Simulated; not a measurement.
# BrSmBi2O4Tl3Pd3Gd3, PBE +U: a self-consistent calculation at fixed positions

Program: an electronic-structure code (development build), plane waves with its own PAW datasets. The cell is a stack of two films. It was generated, and needn't be a real material.

## Input

Lengths are in Å, energies in eV and positions fractional. Keys for the starting density, mixing and convergence are left out.

```yaml
crystal:
  lattice:
    - [8.610283, 0.002721, -0.010717]
    - [0.001238, 3.867537, -0.118543]
    - [-0.014247, -0.346423, 11.285859]
  atoms:
    - { symbol: Br, position: [0.209485, 0.925232, 0.091343] }
    - { symbol: Sm, position: [0.710444, 0.925795, 0.096627], spin: 5.0 }
    - { symbol: Bi, position: [0.429736, 0.433964, 0.284573] }
    - { symbol: Bi, position: [0.978677, 0.426287, 0.286832] }
    - { symbol: O, position: [0.557326, 0.411001, 0.104214] }
    - { symbol: O, position: [0.544719, 0.913241, 0.288288] }
    - { symbol: O, position: [0.865846, 0.425532, 0.095518] }
    - { symbol: O, position: [0.866471, 0.920404, 0.285952] }
    - { symbol: Tl, position: [0.390299, 0.731252, 0.891988] }
    - { symbol: Tl, position: [0.394539, 0.746706, 0.638192] }
    - { symbol: Tl, position: [0.763631, 0.735445, 0.767749] }
    - { symbol: Pd, position: [0.519442, 0.24549, 0.765368], spin: 1.0 }
    - { symbol: Pd, position: [0.016556, 0.723027, 0.942491], spin: 1.0 }
    - { symbol: Pd, position: [0.020748, 0.735301, 0.581538], spin: 1.0 }
    - { symbol: Gd, position: [0.721121, 0.228621, 0.536177], spin: 7.0 }
    - { symbol: Gd, position: [0.21289, 0.238656, 0.447733], spin: 7.0 }
    - { symbol: Gd, position: [0.1075, 0.231927, 0.764159], spin: 7.0 }
kpoints:
  mp_grid: { grid: [2, 5, 2], shift: [0.0, 0.0, 0.5] }
magnetization:
  spin_polarized: true
scf:
  occupations: { method: cold, width: 0.0198 }
hamiltonian:
  pseudopotentials: { kind: paw }
  xc: pbe
  hubbard:
    sites:
      - { species: Gd, l: f, u_eff: 6.46 }
      - { species: Sm, l: f, u_eff: 4.62 }
    projectors: all-electron-ortho-atomic
basis:
  ecutwfc: 420
```

## Result

- Free energy: -121338.4497 eV per cell, -7137.5559 eV per atom (its zero depends on the PAW datasets)
- Energy extrapolated to zero smearing: -121338.4498 eV per cell
- Valence electrons: 224
- k-points at the start of the run: 10
- Spin: collinear

Electrons near each atom are the smooth valence density's integral over a sphere (radii in Å: Br 1.40, Sm 1.40, Bi 1.40, O 0.95, Tl 1.40, Pd 1.40, Gd 1.40). The spheres may overlap, only waves up to 11 Å⁻¹ are summed, and the values aren't ionic charges. The spin moments are the program's own, from other spheres that don't overlap.

| Atom | Electrons | Spin moment, μB |
|---|---|---|
| Br 1 | 6.13 | -0.01 |
| Sm 2 | 13.64 | 4.93 |
| Bi 3 | 12.88 | 0.00 |
| Bi 4 | 12.86 | 0.01 |
| O 5 | 5.59 | -0.06 |
| O 6 | 5.62 | 0.01 |
| O 7 | 5.58 | -0.06 |
| O 8 | 5.63 | 0.01 |
| Tl 9 | 11.40 | 0.00 |
| Tl 10 | 11.48 | 0.00 |
| Tl 11 | 11.36 | 0.00 |
| Pd 12 | 17.49 | 0.01 |
| Pd 13 | 17.24 | -0.05 |
| Pd 14 | 17.28 | -0.03 |
| Gd 15 | 15.54 | 7.21 |
| Gd 16 | 15.85 | 7.14 |
| Gd 17 | 15.68 | 7.06 |

Long-wave Fourier components of the smooth valence density, as its integral over the cell times exp(-iG·r), in electrons:

| h k l | d, Å | Re | Im |
|---|---|---|---|
| 0 0 1 | 11.270 | -7.03 | 18.6 |
| 1 0 0 | 8.610 | 9.05 | 1.23 |
| 1 0 -1 | 6.850 | -13.4 | 10.6 |
| 1 0 1 | 6.834 | 6.13 | 9.48 |
| 0 0 2 | 5.635 | -16.3 | -4.97 |
| 1 0 -2 | 4.720 | -1.69 | -4.66 |
| 1 0 2 | 4.710 | 45.8 | 1.01 |
| 2 0 0 | 4.305 | 25.9 | -6.49 |
| 2 0 -1 | 4.025 | -2.47 | -5.97 |
| 2 0 1 | 4.018 | 24.3 | 11.8 |
| 0 1 0 | 3.862 | -6.12 | 0.54 |
| 0 0 3 | 3.757 | -4.64 | 1.10 |
| 0 1 -1 | 3.724 | 10.7 | 20.0 |
| 0 1 1 | 3.587 | -8.00 | 29.7 |

This state isn't known to be the ground state. An open f shell has many self-consistent states, and a run often ends in a higher one.
